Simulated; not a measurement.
# H8Pt2Mg4, r2SCAN: a self-consistent calculation at fixed positions

Program: an electronic-structure code (development build), plane waves with its own PAW datasets. The cell is a known structure type with other elements put in, then strained and with its atoms displaced. It was generated, and needn't be a real material.

## Input

Lengths are in Å, energies in eV and positions fractional. Keys for the starting density, mixing and convergence are left out.

```yaml
crystal:
  lattice:
    - [3.346744, 3.313397, -0.000305]
    - [3.321506, -3.287828, 0.028967]
    - [0.35276, 0.031556, -6.80864]
  atoms:
    - { symbol: H, position: [0.276011, 0.280611, 0.497688] }
    - { symbol: H, position: [0.726741, 0.73783, 0.492296] }
    - { symbol: Pt, position: [0.025059, 0.000239, 0.997547] }
    - { symbol: H, position: [0.247975, 0.251151, 0.87332] }
    - { symbol: H, position: [0.752572, 0.747983, 0.124449] }
    - { symbol: H, position: [0.412976, 0.429444, 0.280612] }
    - { symbol: H, position: [0.573919, 0.584562, 0.726235] }
    - { symbol: H, position: [0.215468, 0.781626, 0.003929] }
    - { symbol: H, position: [0.793137, 0.229433, 0.008555] }
    - { symbol: Pt, position: [0.513129, 0.482829, 0.495304] }
    - { symbol: Mg, position: [0.560074, 0.039902, 0.75051] }
    - { symbol: Mg, position: [0.00994, 0.42913, 0.251236] }
    - { symbol: Mg, position: [0.425012, 0.969183, 0.242224] }
    - { symbol: Mg, position: [0.015023, 0.587717, 0.756171] }
kpoints:
  mp_grid: { grid: [4, 4, 3], shift: [0.0, 0.0, 0.5] }
magnetization:
  spin_polarized: false
scf:
  occupations: { method: fermi_dirac }
  lower_state_search: "off"
hamiltonian:
  pseudopotentials: { kind: paw }
  xc: r2scan
basis:
  ecutwfc: 500
```

## Result

- Free energy: -32908.0289 eV per cell, -2350.5735 eV per atom (its zero depends on the PAW datasets)
- Energy extrapolated to zero smearing: -32908.0004 eV per cell
- Valence electrons: 84
- k-points at the start of the run: 26
- Spin: not polarised

Electrons near each atom are the smooth valence density's integral over a sphere (radii in Å: H 0.66, Pt 1.40, Mg 1.40). The spheres may overlap, only waves up to 11 Å⁻¹ are summed, and the values aren't ionic charges.

| Atom | Electrons |
|---|---|
| H 1 | 0.85 |
| H 2 | 0.76 |
| Pt 3 | 17.78 |
| H 4 | 0.69 |
| H 5 | 0.64 |
| H 6 | 0.77 |
| H 7 | 0.70 |
| H 8 | 1.01 |
| H 9 | 0.80 |
| Pt 10 | 17.72 |
| Mg 11 | 8.96 |
| Mg 12 | 8.99 |
| Mg 13 | 9.00 |
| Mg 14 | 8.96 |

Long-wave Fourier components of the smooth valence density, as its integral over the cell times exp(-iG·r), in electrons:

| h k l | d, Å | Re | Im |
|---|---|---|---|
| 0 0 1 | 6.810 | 1.65 | -0.34 |
| 1 0 0 | 4.705 | 0.11 | -3.14 |
| 0 1 0 | 4.672 | 0.38 | -1.23 |
| 1 0 1 | 3.945 | 21.4 | -3.19 |
| 0 1 1 | 3.902 | 23.6 | 2.64 |
| 0 1 -1 | 3.805 | 30.6 | 0.73 |
| 1 0 -1 | 3.801 | 32.3 | -3.53 |
| 0 0 2 | 3.405 | -4.10 | 1.14 |
| 1 1 0 | 3.330 | -1.33 | -0.13 |
| 1 -1 0 | 3.300 | -1.21 | -4.71 |
| 1 1 1 | 3.049 | -13.6 | -1.68 |
| 1 -1 1 | 2.980 | 1.61 | -0.56 |
| 1 -1 -1 | 2.960 | -5.76 | 0.47 |
| 1 1 -1 | 2.937 | 15.2 | -2.83 |

This state isn't known to be the ground state.
